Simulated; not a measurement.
# Se2Tb, PBE: a self-consistent calculation at fixed positions

Program: an electronic-structure code (development build), plane waves with its own PAW datasets. The cell is a crystal's, with a point defect. It was generated, and needn't be a real material.

## Input

Lengths are in Å, energies in eV and positions fractional. Keys for the starting density, mixing and convergence are left out.

```yaml
crystal:
  lattice:
    - [2.083609, 3.567696, 0.015407]
    - [-2.101568, 3.578064, 0.021094]
    - [-0.004629, -2.34258, 7.672213]
  atoms:
    - { symbol: Se, position: [0.199356, 0.25033, 0.699834] }
    - { symbol: Se, position: [0.767326, 0.826176, 0.34137] }
    - { symbol: Tb, position: [0.418721, 0.4796, 0.515751] }
kpoints:
  mp_grid: { grid: [5, 5, 3], shift: [0.0, 0.5, 0.5] }
magnetization:
  spin_polarized: false
scf:
  occupations: { method: fermi_dirac, width: 0.1047 }
  lower_state_search: "off"
hamiltonian:
  pseudopotentials: { kind: paw }
  xc: pbe
basis:
  ecutwfc: 420
```

## Result

- Free energy: -20879.8656 eV per cell, -6959.9552 eV per atom (its zero depends on the PAW datasets)
- Energy extrapolated to zero smearing: -20879.4971 eV per cell
- Valence electrons: 51
- k-points at the start of the run: 38
- Spin: not polarised

Electrons near each atom are the smooth valence density's integral over a sphere (radii in Å: Se 1.40, Tb 1.40). The spheres may overlap, only waves up to 11 Å⁻¹ are summed, and the values aren't ionic charges.

| Atom | Electrons |
|---|---|
| Se 1 | 15.04 |
| Se 2 | 15.07 |
| Tb 3 | 17.09 |

Long-wave Fourier components of the smooth valence density, as its integral over the cell times exp(-iG·r), in electrons:

| h k l | d, Å | Re | Im |
|---|---|---|---|
| 0 0 1 | 7.684 | -29.9 | 3.37 |
| 0 0 2 | 3.842 | -1.68 | 1.30 |
| 0 1 0 | 3.579 | -7.37 | -3.06 |
| 1 0 0 | 3.562 | -6.23 | -5.85 |
| 1 1 -1 | 3.525 | -9.66 | -8.77 |
| 0 1 -1 | 3.446 | -10.6 | 5.46 |
| 1 0 -1 | 3.437 | -11.9 | 1.99 |
| 1 1 0 | 3.422 | -10.8 | 10.5 |
| 0 1 1 | 3.075 | 27.8 | -5.83 |
| 1 0 1 | 3.059 | 28.2 | 4.29 |
| 1 1 -2 | 3.023 | 27.5 | 11.1 |
| 1 1 1 | 2.838 | 6.36 | -10.1 |
| 0 1 -2 | 2.837 | 2.28 | -3.36 |
| 1 0 -2 | 2.835 | 3.93 | -2.57 |

This state isn't known to be the ground state.
